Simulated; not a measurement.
# Ca8In4, PBE: a self-consistent calculation at fixed positions

Program: an electronic-structure code (development build), plane waves with its own PAW datasets. The cell is disordered. It was generated, and needn't be a real material.

## Input

Lengths are in Å, energies in eV and positions fractional. Keys for the starting density, mixing and convergence are left out.

```yaml
crystal:
  lattice:
    - [6.337122, -0.23299, 0.900684]
    - [0.097313, 7.817171, -0.049597]
    - [0.40695, 0.642004, 8.195404]
  atoms:
    - { symbol: Ca, position: [0.580938, 0.658657, 0.17177] }
    - { symbol: Ca, position: [0.071419, 0.487093, 0.644962] }
    - { symbol: Ca, position: [0.456394, 0.802533, 0.590976] }
    - { symbol: Ca, position: [0.066806, 0.51384, 0.237671] }
    - { symbol: In, position: [0.053955, 0.88478, 0.422598] }
    - { symbol: In, position: [0.274709, 0.141894, 0.724818] }
    - { symbol: In, position: [0.435234, 0.121803, 0.339481] }
    - { symbol: In, position: [0.409244, 0.996331, 0.021765] }
    - { symbol: Ca, position: [0.611531, 0.414789, 0.517183] }
    - { symbol: Ca, position: [0.911924, 0.127218, 0.135918] }
    - { symbol: Ca, position: [0.039089, 0.787871, 0.912293] }
    - { symbol: Ca, position: [0.787717, 0.083739, 0.718198] }
kpoints:
  mp_grid: { grid: [3, 3, 3], shift: [0.0, 0.5, 0.5] }
magnetization:
  spin_polarized: false
scf:
  occupations: { method: fermi_dirac }
  lower_state_search: "off"
hamiltonian:
  pseudopotentials: { kind: paw }
  xc: pbe
basis:
  ecutwfc: 420
```

## Result

- Free energy: -36924.6800 eV per cell, -3077.0567 eV per atom (its zero depends on the PAW datasets)
- Energy extrapolated to zero smearing: -36924.4916 eV per cell
- Valence electrons: 132
- k-points at the start of the run: 14
- Spin: not polarised

Electrons near each atom are the smooth valence density's integral over a sphere (radii in Å: Ca 1.40, In 1.40). The spheres may overlap, only waves up to 11 Å⁻¹ are summed, and the values aren't ionic charges.

| Atom | Electrons |
|---|---|
| Ca 1 | 8.41 |
| Ca 2 | 8.46 |
| Ca 3 | 8.48 |
| Ca 4 | 8.43 |
| In 5 | 11.44 |
| In 6 | 11.57 |
| In 7 | 11.48 |
| In 8 | 11.51 |
| Ca 9 | 8.51 |
| Ca 10 | 8.40 |
| Ca 11 | 8.49 |
| Ca 12 | 8.48 |

Long-wave Fourier components of the smooth valence density, as its integral over the cell times exp(-iG·r), in electrons:

| h k l | d, Å | Re | Im |
|---|---|---|---|
| 0 0 1 | 8.062 | -12.3 | -2.71 |
| 0 1 0 | 7.792 | 25.4 | -0.13 |
| 1 0 0 | 6.288 | -0.35 | -14.8 |
| 0 1 1 | 5.836 | 13.9 | 8.99 |
| 1 0 1 | 5.485 | 8.25 | 5.13 |
| 0 1 -1 | 5.395 | 4.65 | -0.34 |
| 1 -1 0 | 4.990 | -10.4 | -15.7 |
| 1 1 0 | 4.802 | -7.46 | -2.96 |
| 1 0 -1 | 4.559 | -1.27 | -2.17 |
| 1 1 1 | 4.526 | -8.29 | -5.50 |
| 1 -1 1 | 4.445 | -5.81 | 6.78 |
| 1 -1 -1 | 4.066 | 0.21 | 6.68 |
| 0 0 2 | 4.031 | -5.38 | -13.4 |
| 0 2 0 | 3.896 | 14.2 | -14.2 |

This state isn't known to be the ground state.
